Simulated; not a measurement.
# Li2GeTeO6N, BLYP: a self-consistent calculation at fixed positions

Program: an electronic-structure code (development build), plane waves with its own PAW datasets. The cell is a crystal's, with a point defect. It was generated, and needn't be a real material.

## Input

Lengths are in Å, energies in eV and positions fractional. Keys for the starting density, mixing and convergence are left out.

```yaml
crystal:
  lattice:
    - [2.590341, 4.42311, 0.009116]
    - [-2.731041, 4.504343, -0.082223]
    - [0.13426, -3.016187, 5.158993]
  atoms:
    - { symbol: Li, position: [0.303854, 0.309174, 0.908835] }
    - { symbol: Li, position: [0.033871, 0.027999, 0.09675] }
    - { symbol: Ge, position: [0.504486, 0.509716, 0.52306] }
    - { symbol: Te, position: [0.826689, 0.827227, 0.483905] }
    - { symbol: O, position: [0.872955, 0.619847, 0.727625] }
    - { symbol: O, position: [0.22477, 0.882369, 0.725698] }
    - { symbol: O, position: [0.614518, 0.224629, 0.724316] }
    - { symbol: O, position: [0.1094, 0.458652, 0.27681] }
    - { symbol: O, position: [0.708751, 0.107706, 0.269305] }
    - { symbol: O, position: [0.45073, 0.718281, 0.276485] }
    - { symbol: "N", position: [0.980449, 0.258418, 0.474925] }
kpoints:
  mp_grid: { grid: [4, 4, 4], shift: [0.0, 0.0, 0.0] }
magnetization:
  spin_polarized: false
scf:
  occupations: { method: gaussian, width: 0.0234 }
  lower_state_search: "off"
hamiltonian:
  pseudopotentials: { kind: paw }
  xc: blyp
basis:
  ecutwfc: 420
```

## Result

- Free energy: -15505.5528 eV per cell, -1409.5957 eV per atom (its zero depends on the PAW datasets)
- Energy extrapolated to zero smearing: -15505.5519 eV per cell
- Valence electrons: 77
- k-points at the start of the run: 36
- Spin: not polarised

Electrons near each atom are the smooth valence density's integral over a sphere (radii in Å: Li 1.40, Ge 1.40, Te 1.40, O 0.95, N 1.02). The spheres may overlap, only waves up to 11 Å⁻¹ are summed, and the values aren't ionic charges.

| Atom | Electrons |
|---|---|
| Li 1 | 2.82 |
| Li 2 | 2.93 |
| Ge 3 | 13.54 |
| Te 4 | 14.67 |
| O 5 | 5.65 |
| O 6 | 5.68 |
| O 7 | 5.67 |
| O 8 | 5.68 |
| O 9 | 5.65 |
| O 10 | 5.68 |
| N 11 | 4.63 |

Long-wave Fourier components of the smooth valence density, as its integral over the cell times exp(-iG·r), in electrons:

| h k l | d, Å | Re | Im |
|---|---|---|---|
| 0 0 1 | 5.132 | -29.5 | -0.30 |
| 0 1 0 | 4.389 | -5.70 | 6.96 |
| 1 0 0 | 4.351 | -2.04 | 10.6 |
| 1 1 -1 | 4.303 | -5.19 | -6.35 |
| 0 1 -1 | 4.035 | 7.17 | -8.31 |
| 1 0 -1 | 3.855 | 3.08 | -10.8 |
| 1 1 0 | 3.835 | 6.52 | 7.70 |
| 1 0 1 | 2.958 | 3.14 | -11.7 |
| 1 1 -2 | 2.937 | 5.28 | 8.34 |
| 0 1 1 | 2.907 | 6.18 | -7.80 |
| 1 -1 0 | 2.659 | 8.48 | 2.88 |
| 1 2 -1 | 2.631 | 12.4 | -0.57 |
| 0 1 -2 | 2.609 | -4.38 | 2.50 |
| 0 0 2 | 2.566 | -2.56 | -0.02 |

This state isn't known to be the ground state.
